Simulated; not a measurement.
# ErN, LDA with spin-orbit coupling: a self-consistent calculation at fixed positions

Program: an electronic-structure code (development build), plane waves with its own PAW datasets. The cell is strained, with displaced atoms. It was generated, and needn't be a real material.

## Input

Lengths are in Å, energies in eV and positions fractional. Keys for the starting density, mixing and convergence are left out.

```yaml
crystal:
  lattice:
    - [-0.008414, 2.42781, 2.456481]
    - [2.438223, -0.040685, 2.488751]
    - [2.458703, 2.48056, -0.061165]
  atoms:
    - { symbol: Er, position: [0.017631, 0.048028, 0.981306], spin: 3, spin_axis: [-0.00244, 0.70294, 0.71124] }
    - { symbol: "N", position: [0.493309, 0.357059, 0.631812] }
kpoints:
  mp_grid: { grid: [6, 6, 6], shift: [0.5, 0.5, 0.5] }
magnetization:
  noncollinear: true
  spin_orbit: true
scf:
  occupations: { method: fermi_dirac }
hamiltonian:
  pseudopotentials: { kind: paw_fr }
  xc: lda
basis:
  ecutwfc: 420
```

## Result

- Free energy: -12252.7850 eV per cell, -6126.3925 eV per atom (its zero depends on the PAW datasets)
- Energy extrapolated to zero smearing: -12252.6774 eV per cell
- Valence electrons: 27
- k-points at the start of the run: 216
- Spin: spinor wavefunctions
- Total spin moment of the cell: about (-0.1, 0.2, 2.8) μB

Electrons near each atom are the smooth valence density's integral over a sphere (radii in Å: Er 1.40, N 1.02). The spheres may overlap, only waves up to 11 Å⁻¹ are summed, and the values aren't ionic charges. The spin moments are the program's own, under a smooth weight round each atom that overlaps its neighbours', so an atom can show some of a neighbour's spin and they needn't add up to the total.

| Atom | Electrons | Spin moment (x, y, z), μB |
|---|---|---|
| Er 1 | 20.32 | -0.08, 0.17, 2.57 |
| N 2 | 4.88 | -0.01, 0.01, 0.24 |

Long-wave Fourier components of the smooth valence density, as its integral over the cell times exp(-iG·r), in electrons:

| h k l | d, Å | Re | Im |
|---|---|---|---|
| 0 0 1 | 2.911 | 11.8 | 4.18 |
| 0 1 0 | 2.879 | 11.4 | -6.84 |
| 1 0 0 | 2.830 | 10.5 | -1.67 |
| 1 1 1 | 2.817 | 9.98 | -4.40 |
| 1 1 0 | 2.502 | 13.2 | -2.65 |
| 1 0 1 | 2.473 | 14.6 | -1.98 |
| 0 1 1 | 2.453 | 15.1 | -2.08 |
| 0 1 -1 | 1.793 | 7.76 | -1.97 |
| 1 0 -1 | 1.762 | 9.31 | -0.73 |
| 1 1 2 | 1.746 | 9.47 | -2.50 |
| 1 2 1 | 1.741 | 7.75 | -3.44 |
| 1 -1 0 | 1.738 | 9.24 | 0.46 |
| 2 1 1 | 1.727 | 9.05 | -3.03 |
| 1 1 -1 | 1.526 | 6.17 | -4.40 |

This state isn't known to be the ground state. An open f shell has many self-consistent states, and a run often ends in a higher one.
